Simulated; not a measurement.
# Fe2As2Te2, HSE06: a self-consistent calculation at fixed positions

Program: an electronic-structure code (development build), plane waves with its own PAW datasets. The cell is a known structure type with other elements put in, at an estimated volume. It was generated, and needn't be a real material.

## Input

Lengths are in Å, energies in eV and positions fractional. Keys for the starting density, mixing and convergence are left out.

```yaml
crystal:
  lattice:
    - [0.0, 5.242126, 0.0]
    - [3.568253, 0.0, 0.0]
    - [1.784127, 2.621063, -6.388501]
  atoms:
    - { symbol: Fe, position: [0.11847, 0.61847, 0.76306], spin: 4.0 }
    - { symbol: Fe, position: [0.88153, 0.38153, 0.23694], spin: -4.0 }
    - { symbol: As, position: [0.25672, 0.0, 0.0] }
    - { symbol: As, position: [0.74328, 0.0, 0.0] }
    - { symbol: Te, position: [0.29073, 0.29073, 0.41854] }
    - { symbol: Te, position: [0.70927, 0.70927, 0.58146] }
kpoints:
  mp_grid: { grid: [2, 3, 2], shift: [0, 0, 0] }
magnetization:
  spin_polarized: true
scf:
  occupations: { method: fermi_dirac }
hamiltonian:
  pseudopotentials: { kind: paw }
  xc: hse06
basis:
  ecutwfc: 420
```

## Result

The hybrid ran on the mesh above. Its free energy and density were then corrected to a 4×5×3 mesh, by adding the change that a PBE run showed between the two meshes.

- Free energy: -32640.7484 eV per cell, -5440.1247 eV per atom (its zero depends on the PAW datasets)
- Valence electrons: 94
- k-points at the start of the run: 6
- Spin: collinear
- Total spin moment of the cell: about 0.0 μB

Electrons near each atom are the smooth valence density's integral over a sphere (radii in Å: Fe 1.40, As 1.40, Te 1.40). The spheres may overlap, only waves up to 11 Å⁻¹ are summed, and the values aren't ionic charges. The spin moments are the program's own, from other spheres that don't overlap.

| Atom | Electrons | Spin moment, μB |
|---|---|---|
| Fe 1 | 15.25 | 3.38 |
| Fe 2 | 15.25 | -3.38 |
| As 3 | 14.03 | 0.00 |
| As 4 | 14.03 | 0.00 |
| Te 5 | 14.08 | -0.06 |
| Te 6 | 14.08 | 0.06 |

Long-wave Fourier components of the smooth valence density, as the integral over the cell of the density times exp(-iG·r), in electrons:

| h k l | d, Å | Re | Im |
|---|---|---|---|
| 0 0 1 | 6.388 | 5.13 | 0.00 |
| 1 0 0 | 4.850 | 12.8 | 0.00 |
| 1 0 1 | 4.850 | 12.8 | 0.00 |
| 0 1 0 | 3.437 | -1.44 | 0.00 |
| 0 1 1 | 3.437 | -1.44 | 0.00 |
| 1 0 2 | 3.305 | -1.49 | 0.00 |
| 1 0 -1 | 3.305 | -1.49 | 0.00 |
| 0 0 2 | 3.194 | 7.86 | 0.00 |
| 1 1 1 | 2.950 | -4.73 | 0.00 |
| 1 -1 0 | 2.950 | -4.73 | 0.00 |
| 0 1 2 | 2.735 | 43.8 | 0.00 |
| 0 1 -1 | 2.735 | 43.8 | 0.00 |
| 1 1 0 | 2.678 | -17.2 | 0.00 |
| 1 1 2 | 2.678 | -17.2 | 0.00 |

This state isn't known to be the ground state. The atoms' spin moments are those before the correction to the finer mesh.
